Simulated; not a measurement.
# NbN, a composed functional: a self-consistent calculation at fixed positions

Program: an electronic-structure code (development build), plane waves with its own PAW datasets. The cell is a known structure type with other elements put in, then strained and with its atoms displaced. It was generated, and needn't be a real material.

## Input

Lengths are in Å, energies in eV and positions fractional. Keys for the starting density, mixing and convergence are left out.

```yaml
crystal:
  lattice:
    - [-0.043674, 2.265751, 2.221018]
    - [2.102566, 0.043771, 2.133573]
    - [2.10597, 2.18171, 0.040366]
  atoms:
    - { symbol: Nb, position: [0.976497, 0.048444, 0.960836], spin: 1.0 }
    - { symbol: "N", position: [0.542239, 0.454617, 0.51375] }
kpoints:
  mp_grid: { grid: [4, 5, 4], shift: [0, 0, 0] }
magnetization:
  spin_polarized: true
scf:
  occupations: { method: fermi_dirac }
hamiltonian:
  pseudopotentials: { kind: paw }
  xc:
    exchange: hjs_pbesol
    correlation: pbesol
    exx: { coeff: 0.253, omega: 0.155 }
basis:
  ecutwfc: 420
```

## Result

The hybrid ran on the mesh above. Its free energy and density were then corrected to a 7×7×7 mesh, by adding the change that a PBEsol run showed between the two meshes.

- Free energy: -4895.3079 eV per cell, -2447.6540 eV per atom (its zero depends on the PAW datasets)
- Valence electrons: 18
- k-points at the start of the run: 42
- Spin: collinear, with every site's spin moment under 0.01 μB

Electrons near each atom are the smooth valence density's integral over a sphere (radii in Å: Nb 1.40, N 1.02). The spheres may overlap, only waves up to 11 Å⁻¹ are summed, and the values aren't ionic charges.

| Atom | Electrons |
|---|---|
| Nb 1 | 12.09 |
| N 2 | 5.25 |

Long-wave Fourier components of the smooth valence density, as its integral over the cell times exp(-iG·r), in electrons:

| h k l | d, Å | Re | Im |
|---|---|---|---|
| 1 0 0 | 2.577 | 2.69 | 1.65 |
| 1 1 1 | 2.508 | 2.50 | 0.68 |
| 0 0 1 | 2.450 | 2.25 | 1.55 |
| 0 1 0 | 2.443 | 2.27 | -2.38 |
| 1 0 1 | 2.199 | 6.36 | 0.86 |
| 1 1 0 | 2.154 | 6.53 | -0.61 |
| 0 1 1 | 2.126 | 6.39 | 0.22 |
| 2 1 1 | 1.586 | 3.22 | 0.05 |
| 1 -1 0 | 1.542 | 2.71 | 0.18 |
| 1 0 -1 | 1.529 | 2.99 | -0.40 |
| 1 1 2 | 1.515 | 2.78 | 0.41 |
| 1 2 1 | 1.497 | 2.78 | -0.12 |
| 0 1 -1 | 1.496 | 2.47 | -0.48 |
| 2 0 1 | 1.351 | 0.49 | 1.02 |

This state isn't known to be the ground state.
